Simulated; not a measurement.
# Si2Ni2La, a composed functional: a self-consistent calculation at fixed positions

Program: an electronic-structure code (development build), plane waves with its own PAW datasets. The cell is a known structure type with other elements put in, at an estimated volume. It was generated, and needn't be a real material.

## Input

Lengths are in Å, energies in eV and positions fractional. Keys for the starting density, mixing and convergence are left out.

```yaml
crystal:
  lattice:
    - [0.0, 4.140875, 0.0]
    - [4.140875, 0.0, 0.0]
    - [2.070437, 2.070437, -4.746489]
  atoms:
    - { symbol: Si, position: [0.375, 0.375, 0.25] }
    - { symbol: Si, position: [0.625, 0.625, 0.75] }
    - { symbol: Ni, position: [0.75, 0.25, 0.5] }
    - { symbol: Ni, position: [0.25, 0.75, 0.5] }
    - { symbol: La, position: [0.0, 0.0, 0.0] }
kpoints:
  mp_grid: { grid: [5, 5, 4], shift: [0.0, 0.0, 0.0] }
magnetization:
  spin_polarized: false
scf:
  occupations: { method: fermi_dirac }
  lower_state_search: "off"
hamiltonian:
  pseudopotentials: { kind: paw }
  xc:
    exchange: { pbe: { weight: 1.0, kappa: 0.777, mu: 0.1752 } }
    correlation: lda
basis:
  ecutwfc: 420
```

## Result

- Free energy: -19261.6579 eV per cell, -3852.3316 eV per atom (its zero depends on the PAW datasets)
- Energy extrapolated to zero smearing: -19261.5980 eV per cell
- Valence electrons: 55
- k-points at the start of the run: 33
- Spin: not polarised

Electrons near each atom are the smooth valence density's integral over a sphere (radii in Å: Si 1.40, Ni 1.38, La 1.40). The spheres may overlap, only waves up to 11 Å⁻¹ are summed, and the values aren't ionic charges.

| Atom | Electrons |
|---|---|
| Si 1 | 3.65 |
| Si 2 | 3.65 |
| Ni 3 | 17.82 |
| Ni 4 | 17.82 |
| La 5 | 8.37 |

Long-wave Fourier components of the smooth valence density, as its integral over the cell times exp(-iG·r), in electrons:

| h k l | d, Å | Re | Im |
|---|---|---|---|
| 0 0 1 | 4.747 | -24.8 | 0.00 |
| 0 1 0 | 3.796 | 3.02 | 0.00 |
| 0 1 1 | 3.796 | 3.02 | 0.00 |
| 1 0 0 | 3.796 | 3.02 | 0.00 |
| 1 0 1 | 3.796 | 3.02 | 0.00 |
| 1 -1 0 | 2.928 | -21.1 | 0.00 |
| 1 1 1 | 2.928 | -21.1 | 0.00 |
| 0 1 -1 | 2.514 | 3.63 | 0.00 |
| 1 0 -1 | 2.514 | 3.63 | 0.00 |
| 0 1 2 | 2.514 | 3.63 | 0.00 |
| 1 0 2 | 2.514 | 3.63 | 0.00 |
| 1 -1 1 | 2.492 | 27.4 | 0.00 |
| 1 -1 -1 | 2.492 | 27.4 | 0.00 |
| 1 1 0 | 2.492 | 27.4 | 0.00 |

This state isn't known to be the ground state.
